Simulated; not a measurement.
# Ge8O16, PBE +U: a self-consistent calculation at fixed positions

Program: an electronic-structure code (development build), plane waves with its own PAW datasets. The cell is a crystal's, with a point defect. It was generated, and needn't be a real material.

## Input

Lengths are in Å, energies in eV and positions fractional. Keys for the starting density, mixing and convergence are left out.

```yaml
crystal:
  lattice:
    - [4.45894438, 4.45894438, 0.0]
    - [-4.45894438, 4.45894438, 0.0]
    - [0.0, 0.0, 5.88580658]
  atoms:
    - { symbol: Ge, position: [0.0, 0.011712892, 0.014939913] }
    - { symbol: Ge, position: [0.0, 0.011712892, 0.485060087] }
    - { symbol: Ge, position: [0.5, 0.5, 0.0] }
    - { symbol: Ge, position: [0.5, 0.5, 0.5] }
    - { symbol: Ge, position: [0.5, 0.0, 0.25] }
    - { symbol: Ge, position: [0.5, 0.0, 0.75] }
    - { symbol: Ge, position: [0.0, 0.5, 0.25] }
    - { symbol: Ge, position: [0.0, 0.481788889, 0.75] }
    - { symbol: O, position: [0.304, 0.0, 0.0] }
    - { symbol: O, position: [0.304, 0.0, 0.5] }
    - { symbol: O, position: [0.804, 0.5, 0.0] }
    - { symbol: O, position: [0.804, 0.5, 0.5] }
    - { symbol: O, position: [0.696, 0.0, 0.0] }
    - { symbol: O, position: [0.696, 0.0, 0.5] }
    - { symbol: O, position: [0.196, 0.5, 0.0] }
    - { symbol: O, position: [0.196, 0.5, 0.5] }
    - { symbol: O, position: [0.5, 0.696, 0.25] }
    - { symbol: O, position: [0.5, 0.696, 0.75] }
    - { symbol: O, position: [0.0, 0.196, 0.25] }
    - { symbol: O, position: [0.0, 0.196, 0.75] }
    - { symbol: O, position: [0.5, 0.304, 0.25] }
    - { symbol: O, position: [0.5, 0.304, 0.75] }
    - { symbol: O, position: [0.0, 0.804, 0.25] }
    - { symbol: O, position: [0.0, 0.804, 0.75], spin: 1.0 }
kpoints:
  mp_grid: { grid: [3, 3, 3], shift: [0.0, 0.0, 0.0] }
magnetization:
  spin_polarized: true
scf:
  occupations: { method: fermi_dirac }
hamiltonian:
  pseudopotentials: { kind: paw }
  xc: pbe
  hubbard:
    projectors: all-electron-ortho-atomic
    sites: [{ species: O, l: p, u_eff: 6.1 }]
basis:
  ecutwfc: 420
total_charge: 1
```

## Result

- Free energy: -43407.7072 eV per cell, -1808.6545 eV per atom (its zero depends on the PAW datasets)
- Energy extrapolated to zero smearing: -43407.7072 eV per cell
- Valence electrons: 207
- k-points at the start of the run: 8
- Spin: collinear

Electrons near each atom are the smooth valence density's integral over a sphere (radii in Å: Ge 1.40, O 0.95). The spheres may overlap, only waves up to 11 Å⁻¹ are summed, and the values aren't ionic charges. The spin moments are the program's own, from other spheres that don't overlap.

| Atom | Electrons | Spin moment, μB |
|---|---|---|
| Ge 1 | 14.06 | 0.00 |
| Ge 2 | 14.06 | 0.00 |
| Ge 3 | 13.95 | 0.00 |
| Ge 4 | 13.95 | 0.00 |
| Ge 5 | 13.94 | 0.00 |
| Ge 6 | 13.95 | 0.00 |
| Ge 7 | 13.94 | 0.00 |
| Ge 8 | 14.05 | 0.00 |
| O 9 | 5.83 | 0.01 |
| O 10 | 5.83 | 0.01 |
| O 11 | 5.83 | 0.01 |
| O 12 | 5.83 | 0.01 |
| O 13 | 5.83 | 0.01 |
| O 14 | 5.83 | 0.01 |
| O 15 | 5.83 | 0.01 |
| O 16 | 5.83 | 0.01 |
| O 17 | 5.84 | 0.00 |
| O 18 | 5.84 | 0.00 |
| O 19 | 5.93 | 0.00 |
| O 20 | 5.87 | 0.00 |
| O 21 | 5.84 | 0.00 |
| O 22 | 5.84 | 0.00 |
| O 23 | 5.84 | 0.00 |
| O 24 | 5.51 | 0.83 |

Long-wave Fourier components of the smooth valence density, as its integral over the cell times exp(-iG·r), in electrons:

| h k l | d, Å | Re | Im |
|---|---|---|---|
| 0 1 0 | 6.306 | -0.11 | -3.36 |
| 1 0 0 | 6.306 | -0.28 | 0.00 |
| 0 0 1 | 5.886 | 0.00 | -2.49 |
| 1 1 0 | 4.459 | -0.07 | -3.09 |
| 1 -1 0 | 4.459 | -0.07 | 3.09 |
| 0 1 1 | 4.303 | 1.42 | -2.09 |
| 0 1 -1 | 4.303 | -1.42 | 2.09 |
| 1 0 1 | 4.303 | 0.00 | -2.31 |
| 1 0 -1 | 4.303 | 0.00 | 2.31 |
| 1 1 1 | 3.554 | 1.28 | -1.95 |
| 1 1 -1 | 3.554 | -1.28 | 1.95 |
| 1 -1 1 | 3.554 | -1.28 | -1.95 |
| 1 -1 -1 | 3.554 | 1.28 | 1.95 |
| 0 2 0 | 3.153 | 84.8 | -0.84 |

This state isn't known to be the ground state.
